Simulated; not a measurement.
# Ag5TiO, PBE: a self-consistent calculation at fixed positions

Program: an electronic-structure code (development build), plane waves with its own PAW datasets. The system is an isolated atom, molecule or cluster in a periodic box.

## Input

Lengths are in Å, energies in eV and positions fractional. Keys for the starting density, mixing and convergence are left out.

```yaml
crystal:
  lattice:
    - [12.855195, 0.0, 0.0]
    - [0.0, 12.855195, 0.0]
    - [0.0, 0.0, 12.855195]
  atoms:
    - { symbol: Ag, position: [0.36105966, 0.36105966, 0.515160834] }
    - { symbol: Ag, position: [0.36105966, 0.63894034, 0.515160834] }
    - { symbol: Ag, position: [0.5, 0.5, 0.673857354] }
    - { symbol: Ag, position: [0.63894034, 0.36105966, 0.515160834] }
    - { symbol: Ti, position: [0.5, 0.5, 0.373987874] }
    - { symbol: O, position: [0.5, 0.5, 0.5] }
    - { symbol: Ag, position: [0.63894034, 0.63894034, 0.515160834] }
kpoints:
  mp_grid: { grid: [1, 1, 1], shift: [0.0, 0.0, 0.0] }
magnetization:
  spin_polarized: false
scf:
  occupations: { method: fermi_dirac }
  lower_state_search: "off"
hamiltonian:
  pseudopotentials: { kind: paw }
  xc: pbe
basis:
  ecutwfc: 420
```

## Result

- Free energy: -41008.3631 eV per cell, -5858.3376 eV per atom (its zero depends on the PAW datasets)
- Energy extrapolated to zero smearing: -41008.0917 eV per cell
- Valence electrons: 113
- k-points at the start of the run: 1
- Spin: not polarised

Electrons near each atom are the smooth valence density's integral over a sphere (radii in Å: Ag 1.40, Ti 1.40, O 0.95). The spheres may overlap, only waves up to 11 Å⁻¹ are summed, and the values aren't ionic charges.

| Atom | Electrons |
|---|---|
| Ag 1 | 17.82 |
| Ag 2 | 17.82 |
| Ag 3 | 17.85 |
| Ag 4 | 17.82 |
| Ti 5 | 11.61 |
| O 6 | 5.75 |
| Ag 7 | 17.82 |

Long-wave Fourier components of the smooth valence density, as its integral over the cell times exp(-iG·r), in electrons:

| h k l | d, Å | Re | Im |
|---|---|---|---|
| 0 0 1 | 12.855 | -96.4 | 15.4 |
| 0 1 0 | 12.855 | -83.5 | 0.00 |
| 1 0 0 | 12.855 | -83.5 | 0.00 |
| 0 1 1 | 9.090 | 68.3 | -12.7 |
| 0 1 -1 | 9.090 | 68.3 | 12.7 |
| 1 0 1 | 9.090 | 68.3 | -12.7 |
| 1 0 -1 | 9.090 | 68.3 | 12.7 |
| 1 1 0 | 9.090 | 64.7 | 0.00 |
| 1 -1 0 | 9.090 | 64.7 | 0.00 |
| 1 1 1 | 7.422 | -50.4 | 10.9 |
| 1 1 -1 | 7.422 | -50.4 | -10.9 |
| 1 -1 1 | 7.422 | -50.4 | 10.9 |
| 1 -1 -1 | 7.422 | -50.4 | -10.9 |
| 0 0 2 | 6.428 | 63.4 | -16.5 |

This state isn't known to be the ground state.
